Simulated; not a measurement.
# NaRb3, PBE: a self-consistent calculation at fixed positions

Program: an electronic-structure code (development build), plane waves with its own PAW datasets. The cell is a known structure type with other elements put in, at an estimated volume. It was generated, and needn't be a real material.

## Input

Lengths are in Å, energies in eV and positions fractional. Keys for the starting density, mixing and convergence are left out.

```yaml
crystal:
  lattice:
    - [5.350613, 0.0, 0.0]
    - [0.0, 5.350613, 0.0]
    - [0.0, 0.0, 5.350613]
  atoms:
    - { symbol: Na, position: [0.0, 0.0, 0.0] }
    - { symbol: Rb, position: [0.0, 0.5, 0.5] }
    - { symbol: Rb, position: [0.5, 0.0, 0.5] }
    - { symbol: Rb, position: [0.5, 0.5, 0.0] }
kpoints:
  mp_grid: { grid: [4, 4, 4], shift: [0.0, 0.0, 0.0] }
magnetization:
  spin_polarized: false
scf:
  occupations: { method: fermi_dirac }
  lower_state_search: "off"
hamiltonian:
  pseudopotentials: { kind: paw }
  xc: pbe
basis:
  ecutwfc: 420
```

## Result

- Free energy: -11286.3837 eV per cell, -2821.5959 eV per atom (its zero depends on the PAW datasets)
- Energy extrapolated to zero smearing: -11286.3331 eV per cell
- Valence electrons: 36
- k-points at the start of the run: 10
- Spin: not polarised

Electrons near each atom are the smooth valence density's integral over a sphere (radii in Å: Na 1.40, Rb 1.40). The spheres may overlap, only waves up to 11 Å⁻¹ are summed, and the values aren't ionic charges.

| Atom | Electrons |
|---|---|
| Na 1 | 8.37 |
| Rb 2 | 7.50 |
| Rb 3 | 7.50 |
| Rb 4 | 7.50 |

Long-wave Fourier components of the smooth valence density, as its integral over the cell times exp(-iG·r), in electrons:

| h k l | d, Å | Re | Im |
|---|---|---|---|
| 0 0 1 | 5.351 | 1.29 | 0.00 |
| 0 1 0 | 5.351 | 1.29 | 0.00 |
| 1 0 0 | 5.351 | 1.29 | 0.00 |
| 0 1 1 | 3.784 | 2.03 | 0.00 |
| 0 1 -1 | 3.784 | 2.03 | 0.00 |
| 1 0 1 | 3.784 | 2.03 | 0.00 |
| 1 0 -1 | 3.784 | 2.03 | 0.00 |
| 1 1 0 | 3.784 | 2.03 | 0.00 |
| 1 -1 0 | 3.784 | 2.03 | 0.00 |
| 1 1 1 | 3.089 | 19.5 | 0.00 |
| 1 1 -1 | 3.089 | 19.5 | 0.00 |
| 1 -1 1 | 3.089 | 19.5 | 0.00 |
| 1 -1 -1 | 3.089 | 19.5 | 0.00 |
| 0 0 2 | 2.675 | 16.9 | 0.00 |

This state isn't known to be the ground state.
